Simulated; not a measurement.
# Au2Cs2, PBE: a self-consistent calculation at fixed positions

Program: an electronic-structure code (development build), plane waves with its own PAW datasets. The cell is strained, with displaced atoms. It was generated, and needn't be a real material.

## Input

Lengths are in Å, energies in eV and positions fractional. Keys for the starting density, mixing and convergence are left out.

```yaml
crystal:
  lattice:
    - [4.273333, -0.110737, -4.335811]
    - [0.020013, 4.189797, 0.130751]
    - [4.36597, 0.150764, 4.428448]
  atoms:
    - { symbol: Au, position: [0.997641, 0.977229, 0.990443] }
    - { symbol: Au, position: [0.500441, 0.012295, 0.477805] }
    - { symbol: Cs, position: [0.984361, 0.48744, 0.502699] }
    - { symbol: Cs, position: [0.514046, 0.469568, 0.996921] }
kpoints:
  mp_grid: { grid: [3, 4, 3], shift: [0.5, 0.0, 0.5] }
magnetization:
  spin_polarized: false
scf:
  occupations: { method: gaussian, width: 0.0273 }
  lower_state_search: "off"
hamiltonian:
  pseudopotentials: { kind: paw }
  xc: pbe
basis:
  ecutwfc: 420
```

## Result

- Free energy: -37641.3837 eV per cell, -9410.3459 eV per atom (its zero depends on the PAW datasets)
- Energy extrapolated to zero smearing: -37641.3837 eV per cell
- Valence electrons: 56
- k-points at the start of the run: 19
- Spin: not polarised

Electrons near each atom are the smooth valence density's integral over a sphere (radii in Å: Au 1.40, Cs 1.40). The spheres may overlap, only waves up to 11 Å⁻¹ are summed, and the values aren't ionic charges.

| Atom | Electrons |
|---|---|
| Au 1 | 17.76 |
| Au 2 | 17.77 |
| Cs 3 | 6.69 |
| Cs 4 | 6.69 |

Long-wave Fourier components of the smooth valence density, as its integral over the cell times exp(-iG·r), in electrons:

| h k l | d, Å | Re | Im |
|---|---|---|---|
| 0 0 1 | 6.212 | 0.13 | -1.10 |
| 1 0 0 | 6.084 | -0.01 | 1.53 |
| 1 0 -1 | 4.375 | 19.9 | -2.87 |
| 1 0 1 | 4.319 | 19.8 | 3.12 |
| 0 1 0 | 4.184 | 19.7 | -0.35 |
| 0 1 1 | 3.552 | -0.17 | 1.29 |
| 1 -1 0 | 3.507 | -0.22 | -3.85 |
| 0 1 -1 | 3.394 | 0.30 | 3.60 |
| 1 1 0 | 3.390 | -0.08 | 2.83 |
| 1 -1 -1 | 3.120 | 30.5 | -3.91 |
| 0 0 2 | 3.106 | 30.1 | 4.83 |
| 2 0 0 | 3.042 | 29.9 | 0.35 |
| 1 1 1 | 3.018 | 29.4 | 4.11 |
| 1 -1 1 | 2.992 | 29.0 | 0.95 |

This state isn't known to be the ground state.
